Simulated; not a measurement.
# PrSi2Au2, PBE: a self-consistent calculation at fixed positions

Program: an electronic-structure code (development build), plane waves with its own PAW datasets. The cell is disordered. It was generated, and needn't be a real material.

## Input

Lengths are in Å, energies in eV and positions fractional. Keys for the starting density, mixing and convergence are left out.

```yaml
crystal:
  lattice:
    - [5.175701, 1.11834, -0.302156]
    - [0.06058, 3.819699, -0.807837]
    - [-0.066735, 1.365786, 5.0214]
  atoms:
    - { symbol: Pr, position: [0.181985, 0.268938, 0.260178] }
    - { symbol: Si, position: [0.596935, 0.614896, 0.392827] }
    - { symbol: Si, position: [0.960733, 0.805776, 0.608245] }
    - { symbol: Au, position: [0.428229, 0.952024, 0.778136] }
    - { symbol: Au, position: [0.770283, 0.344412, 0.833939] }
kpoints:
  mp_grid: { grid: [4, 5, 4], shift: [0.5, 0.5, 0.0] }
magnetization:
  spin_polarized: false
scf:
  occupations: { method: fermi_dirac }
  lower_state_search: "off"
hamiltonian:
  pseudopotentials: { kind: paw }
  xc: pbe
basis:
  ecutwfc: 420
```

## Result

- Free energy: -34504.3356 eV per cell, -6900.8671 eV per atom (its zero depends on the PAW datasets)
- Energy extrapolated to zero smearing: -34504.1283 eV per cell
- Valence electrons: 59
- k-points at the start of the run: 40
- Spin: not polarised

Electrons near each atom are the smooth valence density's integral over a sphere (radii in Å: Pr 1.40, Si 1.40, Au 1.40). The spheres may overlap, only waves up to 11 Å⁻¹ are summed, and the values aren't ionic charges.

| Atom | Electrons |
|---|---|
| Pr 1 | 10.50 |
| Si 2 | 3.33 |
| Si 3 | 3.41 |
| Au 4 | 17.98 |
| Au 5 | 18.07 |

Long-wave Fourier components of the smooth valence density, as its integral over the cell times exp(-iG·r), in electrons:

| h k l | d, Å | Re | Im |
|---|---|---|---|
| 0 0 1 | 5.194 | 6.11 | 20.1 |
| 1 0 0 | 5.156 | -8.05 | 2.40 |
| 0 1 0 | 3.790 | 3.91 | -11.9 |
| 1 0 -1 | 3.708 | 10.3 | 16.9 |
| 1 0 1 | 3.612 | -13.4 | -6.37 |
| 1 1 0 | 3.466 | -5.61 | -19.6 |
| 0 1 1 | 3.155 | -1.83 | 1.51 |
| 0 1 -1 | 2.976 | -0.27 | -11.8 |
| 1 1 1 | 2.936 | 14.3 | -0.92 |
| 1 1 -1 | 2.833 | -8.36 | -8.92 |
| 1 -1 0 | 2.760 | -14.9 | -4.46 |
| 0 0 2 | 2.597 | -18.6 | 13.0 |
| 2 0 0 | 2.578 | -5.61 | 7.01 |
| 1 -1 -1 | 2.499 | -14.4 | 18.3 |

This state isn't known to be the ground state.
